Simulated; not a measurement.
# Dy2Cu2, a composed functional: a self-consistent calculation at fixed positions

Program: an electronic-structure code (development build), plane waves with its own PAW datasets. The cell is a known structure type with other elements put in, at an estimated volume. It was generated, and needn't be a real material.

## Input

Lengths are in Å, energies in eV and positions fractional. Keys for the starting density, mixing and convergence are left out.

```yaml
crystal:
  lattice:
    - [3.52831642, 0.0, 0.0]
    - [0.0, 3.52831642, 0.0]
    - [0.0, 0.0, 6.68314079]
  atoms:
    - { symbol: Dy, position: [0.0, 0.5, 0.65], spin: 3.5 }
    - { symbol: Dy, position: [0.5, 0.0, 0.35], spin: 3.5 }
    - { symbol: Cu, position: [0.0, 0.5, 0.1], spin: 0.7 }
    - { symbol: Cu, position: [0.5, 0.0, 0.9], spin: 0.7 }
  symmetry: { detect: false, time_reversal: true }
kpoints:
  mp_grid: { grid: [3, 3, 2], shift: [0, 0, 0] }
magnetization:
  spin_polarized: true
scf:
  occupations: { method: fermi_dirac }
hamiltonian:
  pseudopotentials: { kind: paw }
  xc:
    exchange: pbe
    correlation: pbe
    exx: { coeff: 0.228, omega: 0.113 }
basis:
  ecutwfc: 420
```

## Result

- Free energy: -34460.7958 eV per cell, -8615.1990 eV per atom (its zero depends on the PAW datasets)
- Energy extrapolated to zero smearing: -34460.7741 eV per cell
- Valence electrons: 78
- k-points at the start of the run: 10
- Spin: collinear
- Total spin moment of the cell: about 11.2 μB

Electrons near each atom are the smooth valence density's integral over a sphere (radii in Å: Dy 1.40, Cu 1.40). The spheres may overlap, only waves up to 11 Å⁻¹ are summed, and the values aren't ionic charges. The spin moments are the program's own, from other spheres that don't overlap.

| Atom | Electrons | Spin moment, μB |
|---|---|---|
| Dy 1 | 17.78 | 5.28 |
| Dy 2 | 17.78 | 5.28 |
| Cu 3 | 18.34 | 0.00 |
| Cu 4 | 18.34 | 0.00 |

Long-wave Fourier components of the smooth valence density, as its integral over the cell times exp(-iG·r), in electrons:

| h k l | d, Å | Re | Im |
|---|---|---|---|
| 0 0 1 | 6.683 | 8.03 | 0.00 |
| 0 0 2 | 3.342 | 1.13 | 0.00 |
| 0 1 1 | 3.120 | 0.00 | -3.15 |
| 0 1 -1 | 3.120 | 0.00 | 3.15 |
| 1 0 1 | 3.120 | 0.00 | 3.15 |
| 1 0 -1 | 3.120 | 0.00 | -3.15 |
| 1 1 0 | 2.495 | -48.0 | 0.00 |
| 1 -1 0 | 2.495 | -48.0 | 0.01 |
| 0 1 2 | 2.426 | 0.00 | 44.7 |
| 0 1 -2 | 2.426 | 0.00 | -44.7 |
| 1 0 2 | 2.426 | 0.00 | -44.7 |
| 1 0 -2 | 2.426 | 0.00 | 44.7 |
| 1 1 1 | 2.337 | -8.75 | 0.00 |
| 1 1 -1 | 2.337 | -8.75 | 0.00 |

This state isn't known to be the ground state. An open f shell has many self-consistent states, and a run often ends in a higher one.
